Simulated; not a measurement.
# NaFeRb2F6, r2SCAN: a self-consistent calculation at fixed positions

Program: an electronic-structure code (development build), plane waves with its own PAW datasets. The cell is a known structure type with other elements put in, at an estimated volume. It was generated, and needn't be a real material.

## Input

Lengths are in Å, energies in eV and positions fractional. Keys for the starting density, mixing and convergence are left out.

```yaml
crystal:
  lattice:
    - [0.0, 4.268545, 4.268545]
    - [4.268545, 0.0, 4.268545]
    - [4.268545, 4.268545, 0.0]
  atoms:
    - { symbol: Na, position: [0.5, 0.5, 0.5] }
    - { symbol: Fe, position: [0.0, 0.0, 0.0] }
    - { symbol: Rb, position: [0.25, 0.25, 0.25] }
    - { symbol: Rb, position: [0.75, 0.75, 0.75] }
    - { symbol: F, position: [0.766, 0.234, 0.234] }
    - { symbol: F, position: [0.234, 0.766, 0.234] }
    - { symbol: F, position: [0.234, 0.766, 0.766] }
    - { symbol: F, position: [0.766, 0.234, 0.766] }
    - { symbol: F, position: [0.234, 0.234, 0.766] }
    - { symbol: F, position: [0.766, 0.766, 0.234] }
kpoints:
  mp_grid: { grid: [4, 4, 4], shift: [0.0, 0.0, 0.0] }
magnetization:
  spin_polarized: true
  magnetic_field: 50.64
scf:
  occupations: { method: fermi_dirac }
hamiltonian:
  pseudopotentials: { kind: paw }
  xc: r2scan
basis:
  ecutwfc: 500
```

## Result

- Free energy: -17401.1199 eV per cell, -1740.1120 eV per atom (its zero depends on the PAW datasets)
- Energy extrapolated to zero smearing: -17401.1199 eV per cell
- Valence electrons: 85
- k-points at the start of the run: 36 (the crystal's symmetry wasn't imposed)
- Spin: collinear
- Total spin moment of the cell: about 5.0 μB

Electrons near each atom are the smooth valence density's integral over a sphere (radii in Å: Na 1.40, Fe 1.40, Rb 1.40, F 0.96). The spheres may overlap, only waves up to 11 Å⁻¹ are summed, and the values aren't ionic charges. The spin moments are the program's own, from other spheres that don't overlap.

| Atom | Electrons | Spin moment, μB |
|---|---|---|
| Na 1 | 8.45 | 0.00 |
| Fe 2 | 15.50 | 4.07 |
| Rb 3 | 7.46 | 0.00 |
| Rb 4 | 7.46 | 0.00 |
| F 5 | 6.73 | 0.10 |
| F 6 | 6.73 | 0.10 |
| F 7 | 6.73 | 0.10 |
| F 8 | 6.73 | 0.10 |
| F 9 | 6.73 | 0.10 |
| F 10 | 6.73 | 0.10 |

Long-wave Fourier components of the smooth valence density, as its integral over the cell times exp(-iG·r), in electrons:

| h k l | d, Å | Re | Im |
|---|---|---|---|
| 0 0 1 | 4.929 | 9.60 | 0.00 |
| 0 1 0 | 4.929 | 9.60 | 0.00 |
| 1 0 0 | 4.929 | 9.60 | 0.00 |
| 1 1 1 | 4.929 | 9.60 | 0.00 |
| 0 1 1 | 4.269 | 21.5 | 0.00 |
| 1 0 1 | 4.269 | 21.5 | 0.00 |
| 1 1 0 | 4.269 | 21.5 | 0.00 |
| 0 1 -1 | 3.018 | 15.5 | 0.00 |
| 1 0 -1 | 3.018 | 15.5 | 0.00 |
| 1 1 2 | 3.018 | 15.5 | 0.00 |
| 1 2 1 | 3.018 | 15.5 | 0.00 |
| 1 -1 0 | 3.018 | 15.5 | 0.00 |
| 2 1 1 | 3.018 | 15.5 | 0.00 |
| 0 1 2 | 2.574 | 2.92 | 0.00 |

This state isn't known to be the ground state.
